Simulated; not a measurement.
# Se2Na2Cu2, PBE: a self-consistent calculation at fixed positions

Program: an electronic-structure code (development build), plane waves with its own PAW datasets. The cell is strained, with displaced atoms. It was generated, and needn't be a real material.

## Input

Lengths are in Å, energies in eV and positions fractional. Keys for the starting density, mixing and convergence are left out.

```yaml
crystal:
  lattice:
    - [4.066068, -0.00114, -0.009143]
    - [-0.00114, 3.969294, 0.005468]
    - [-0.015209, 0.009095, 6.690286]
  atoms:
    - { symbol: Se, position: [0.287681, 0.222289, 0.714005] }
    - { symbol: Se, position: [0.725094, 0.781183, 0.280905] }
    - { symbol: Na, position: [0.270213, 0.235272, 0.133001] }
    - { symbol: Na, position: [0.759957, 0.760435, 0.847878] }
    - { symbol: Cu, position: [0.747999, 0.251105, 0.504645] }
    - { symbol: Cu, position: [0.242665, 0.769244, 0.489636] }
kpoints:
  mp_grid: { grid: [5, 5, 3], shift: [0.0, 0.0, 0.0] }
magnetization:
  spin_polarized: false
scf:
  occupations: { method: cold, width: 0.1304 }
  lower_state_search: "off"
hamiltonian:
  pseudopotentials: { kind: paw }
  xc: pbe
basis:
  ecutwfc: 420
```

## Result

- Free energy: -27164.4658 eV per cell, -4527.4110 eV per atom (its zero depends on the PAW datasets)
- Energy extrapolated to zero smearing: -27164.4679 eV per cell
- Valence electrons: 88
- k-points at the start of the run: 38
- Spin: not polarised

Electrons near each atom are the smooth valence density's integral over a sphere (radii in Å: Se 1.40, Na 1.40, Cu 1.40). The spheres may overlap, only waves up to 11 Å⁻¹ are summed, and the values aren't ionic charges.

| Atom | Electrons |
|---|---|
| Se 1 | 15.25 |
| Se 2 | 15.22 |
| Na 3 | 8.35 |
| Na 4 | 8.35 |
| Cu 5 | 18.64 |
| Cu 6 | 18.63 |

Long-wave Fourier components of the smooth valence density, as the integral over the cell of the density times exp(-iG·r), in electrons:

| h k l | d, Å | Re | Im |
|---|---|---|---|
| 0 0 1 | 6.690 | -31.6 | -0.12 |
| 1 0 0 | 4.066 | -4.96 | 0.26 |
| 0 1 0 | 3.969 | 7.70 | -0.15 |
| 1 0 -1 | 3.482 | -10.4 | -0.41 |
| 1 0 1 | 3.468 | 10.6 | -0.28 |
| 0 1 1 | 3.418 | 11.3 | -0.63 |
| 0 1 -1 | 3.410 | -15.2 | 0.36 |
| 0 0 2 | 3.345 | 5.90 | 0.04 |
| 1 -1 0 | 2.841 | 4.11 | -4.62 |
| 1 1 0 | 2.840 | -5.55 | 1.15 |
| 1 -1 -1 | 2.620 | 25.0 | 1.07 |
| 1 1 -1 | 2.615 | -30.1 | 2.18 |
| 1 1 1 | 2.613 | -31.7 | 0.49 |
| 1 -1 1 | 2.610 | 36.9 | 2.64 |

This state isn't known to be the ground state.
